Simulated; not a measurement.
# TiC, PBEsol +U with spin-orbit coupling: a self-consistent calculation at fixed positions

Program: an electronic-structure code (development build), plane waves with its own PAW datasets. The cell matches entry 1011320 of the Crystallography Open Database, at 0.876 times its volume per atom.

## Input

Lengths are in Å, energies in eV and positions fractional. Keys for the starting density, mixing and convergence are left out.

```yaml
crystal:
  lattice:
    - [0.0, 2.200627, 2.200627]
    - [2.200627, 0.0, 2.200627]
    - [2.200627, 2.200627, 0.0]
  atoms:
    - { symbol: Ti, position: [0.5, 0.5, 0.5], spin: 1, spin_axis: [0.70711, 0.70711, 0.0] }
    - { symbol: C, position: [0.0, 0.0, 0.0] }
kpoints:
  mp_grid: { grid: [7, 7, 7], shift: [0.0, 0.0, 0.0] }
magnetization:
  noncollinear: true
  spin_orbit: true
scf:
  occupations: { method: methfessel_paxton, width: 0.0291 }
hamiltonian:
  pseudopotentials: { kind: paw_fr }
  xc: pbesol
  hubbard:
    projectors: all-electron-ortho-atomic
    sites: [{ species: Ti, l: d, u_eff: 3.22 }]
basis:
  ecutwfc: 420
```

## Result

- Free energy: -2719.3175 eV per cell, -1359.6588 eV per atom (its zero depends on the PAW datasets)
- Energy extrapolated to zero smearing: -2719.3175 eV per cell
- Valence electrons: 16
- k-points at the start of the run: 64
- Spin: spinor wavefunctions, with every site's spin moment under 0.01 μB

Electrons near each atom are the smooth valence density's integral over a sphere (radii in Å: Ti 1.40, C 1.06). The spheres may overlap, only waves up to 11 Å⁻¹ are summed, and the values aren't ionic charges.

| Atom | Electrons |
|---|---|
| Ti 1 | 11.30 |
| C 2 | 3.87 |

Eigenvalues of the Hubbard occupation matrices (spin and orbital together):

- Ti 1 3d: 0.19 0.19 0.19 0.19 0.19 0.19 0.38 0.38 0.38 0.38

Long-wave Fourier components of the smooth valence density, as its integral over the cell times exp(-iG·r), in electrons:

| h k l | d, Å | Re | Im |
|---|---|---|---|
| 0 0 1 | 2.541 | -4.28 | 0.00 |
| 0 1 0 | 2.541 | -4.28 | 0.00 |
| 1 0 0 | 2.541 | -4.28 | 0.00 |
| 1 1 1 | 2.541 | -4.28 | 0.00 |
| 0 1 1 | 2.201 | 6.86 | 0.00 |
| 1 0 1 | 2.201 | 6.86 | 0.00 |
| 1 1 0 | 2.201 | 6.86 | 0.00 |
| 0 1 -1 | 1.556 | 3.69 | 0.00 |
| 1 0 -1 | 1.556 | 3.69 | 0.00 |
| 1 1 2 | 1.556 | 3.69 | 0.00 |
| 1 2 1 | 1.556 | 3.69 | 0.00 |
| 1 -1 0 | 1.556 | 3.69 | 0.00 |
| 2 1 1 | 1.556 | 3.69 | 0.00 |
| 0 1 2 | 1.327 | -2.02 | 0.00 |

This state isn't known to be the ground state.
